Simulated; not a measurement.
# V2F6, LDA: a self-consistent calculation at fixed positions

Program: an electronic-structure code (development build), plane waves with its own PAW datasets. The cell is a known structure type with other elements put in, at an estimated volume. It was generated, and needn't be a real material.

## Input

Lengths are in Å, energies in eV and positions fractional. Keys for the starting density, mixing and convergence are left out.

```yaml
crystal:
  lattice:
    - [2.447802, 4.239716, 0.0]
    - [-2.447802, 4.239716, 0.0]
    - [0.0, -2.826478, 4.12413]
  atoms:
    - { symbol: V, position: [0.0, 0.0, 0.0] }
    - { symbol: F, position: [0.1752, 0.3241, 0.249] }
    - { symbol: F, position: [0.7497, 0.1752, 0.249] }
    - { symbol: F, position: [0.3241, 0.7497, 0.249] }
    - { symbol: F, position: [0.8248, 0.6759, 0.751] }
    - { symbol: F, position: [0.2503, 0.8248, 0.751] }
    - { symbol: F, position: [0.6759, 0.2503, 0.751] }
    - { symbol: V, position: [0.5, 0.5, 0.5] }
kpoints:
  mp_grid: { grid: [5, 5, 5], shift: [0.0, 0.0, 0.5] }
magnetization:
  spin_polarized: false
scf:
  occupations: { method: fermi_dirac }
  lower_state_search: "off"
hamiltonian:
  pseudopotentials: { kind: paw }
  xc: lda
basis:
  ecutwfc: 420
```

## Result

- Free energy: -10487.4965 eV per cell, -1310.9371 eV per atom (its zero depends on the PAW datasets)
- Energy extrapolated to zero smearing: -10487.3894 eV per cell
- Valence electrons: 68
- k-points at the start of the run: 23
- Spin: not polarised

Electrons near each atom are the smooth valence density's integral over a sphere (radii in Å: V 1.40, F 0.96). The spheres may overlap, only waves up to 11 Å⁻¹ are summed, and the values aren't ionic charges.

| Atom | Electrons |
|---|---|
| V 1 | 15.05 |
| F 2 | 6.84 |
| F 3 | 6.84 |
| F 4 | 6.84 |
| F 5 | 6.84 |
| F 6 | 6.84 |
| F 7 | 6.84 |
| V 8 | 14.97 |

Long-wave Fourier components of the smooth valence density, as its integral over the cell times exp(-iG·r), in electrons:

| h k l | d, Å | Re | Im |
|---|---|---|---|
| 0 0 1 | 4.124 | 0.23 | 0.00 |
| 0 1 0 | 4.011 | 0.02 | 0.00 |
| 1 0 0 | 4.011 | 0.02 | 0.00 |
| 1 1 -1 | 4.011 | 0.02 | 0.00 |
| 1 1 0 | 3.497 | 27.3 | 0.00 |
| 0 1 -1 | 3.497 | 27.3 | 0.00 |
| 1 0 -1 | 3.497 | 27.3 | 0.00 |
| 0 1 1 | 2.499 | 6.76 | 0.00 |
| 1 0 1 | 2.499 | 6.76 | 0.00 |
| 1 1 -2 | 2.499 | 6.76 | 0.00 |
| 1 2 -1 | 2.448 | 2.77 | 0.00 |
| 1 -1 0 | 2.448 | 2.77 | 0.00 |
| 2 1 -1 | 2.448 | 2.77 | 0.00 |
| 0 1 -2 | 2.137 | 0.07 | 0.00 |

This state isn't known to be the ground state.
